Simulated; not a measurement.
# Tl2BeSnS5K2, LDA: a self-consistent calculation at fixed positions

Program: an electronic-structure code (development build), plane waves with its own PAW datasets. The cell is a stack of two films. It was generated, and needn't be a real material.

## Input

Lengths are in Å, energies in eV and positions fractional. Keys for the starting density, mixing and convergence are left out.

```yaml
crystal:
  lattice:
    - [5.781727, -0.002179, -0.008071]
    - [-2.820853, 5.055014, 0.004519]
    - [-0.015113, 0.001251, 10.817407]
  atoms:
    - { symbol: Tl, position: [0.986696, 0.336498, 0.431516] }
    - { symbol: Tl, position: [0.480147, 0.816699, 0.401193] }
    - { symbol: Be, position: [0.266091, 0.068213, 0.126618] }
    - { symbol: Sn, position: [0.760416, 0.617119, 0.095276] }
    - { symbol: S, position: [0.99453, 0.809125, 0.327023] }
    - { symbol: S, position: [0.362332, 0.573396, 0.095811] }
    - { symbol: S, position: [0.425435, 0.342838, 0.511941] }
    - { symbol: S, position: [0.767815, 0.227933, 0.114321] }
    - { symbol: S, position: [0.880674, 0.650136, 0.779681] }
    - { symbol: K, position: [0.173082, 0.388792, 0.893435] }
    - { symbol: K, position: [0.540993, 0.047961, 0.705232] }
kpoints:
  mp_grid: { grid: [4, 4, 2], shift: [0.0, 0.5, 0.5] }
magnetization:
  spin_polarized: false
scf:
  occupations: { method: fermi_dirac }
  lower_state_search: "off"
hamiltonian:
  pseudopotentials: { kind: paw }
  xc: lda
basis:
  ecutwfc: 420
```

## Result

- Free energy: -35600.9393 eV per cell, -3236.4490 eV per atom (its zero depends on the PAW datasets)
- Energy extrapolated to zero smearing: -35600.8482 eV per cell
- Valence electrons: 90
- k-points at the start of the run: 16
- Spin: not polarised

Electrons near each atom are the smooth valence density's integral over a sphere (radii in Å: Tl 1.40, Be 1.31, Sn 1.40, S 1.32, K 1.40). The spheres may overlap, only waves up to 11 Å⁻¹ are summed, and the values aren't ionic charges.

| Atom | Electrons |
|---|---|
| Tl 1 | 11.25 |
| Tl 2 | 11.24 |
| Be 3 | 1.14 |
| Sn 4 | 12.50 |
| S 5 | 5.09 |
| S 6 | 5.44 |
| S 7 | 5.07 |
| S 8 | 5.28 |
| S 9 | 5.02 |
| K 10 | 7.98 |
| K 11 | 7.82 |

Long-wave Fourier components of the smooth valence density, as its integral over the cell times exp(-iG·r), in electrons:

| h k l | d, Å | Re | Im |
|---|---|---|---|
| 0 0 1 | 10.817 | -2.96 | -13.5 |
| 0 0 2 | 5.409 | 9.70 | 4.91 |
| 0 1 0 | 5.054 | -14.1 | 2.70 |
| 1 0 0 | 5.048 | -1.38 | 7.53 |
| 1 -1 0 | 4.989 | -6.19 | 7.85 |
| 0 1 1 | 4.579 | -3.40 | 8.13 |
| 0 1 -1 | 4.579 | -20.5 | -0.26 |
| 1 0 -1 | 4.578 | -0.93 | 8.80 |
| 1 0 1 | 4.570 | 9.65 | 3.52 |
| 1 -1 -1 | 4.535 | 8.20 | -5.90 |
| 1 -1 1 | 4.526 | 13.9 | -11.3 |
| 1 0 -2 | 3.695 | -14.0 | -13.0 |
| 0 1 2 | 3.693 | -11.3 | -5.17 |
| 0 1 -2 | 3.692 | -12.3 | -8.04 |

This state isn't known to be the ground state.
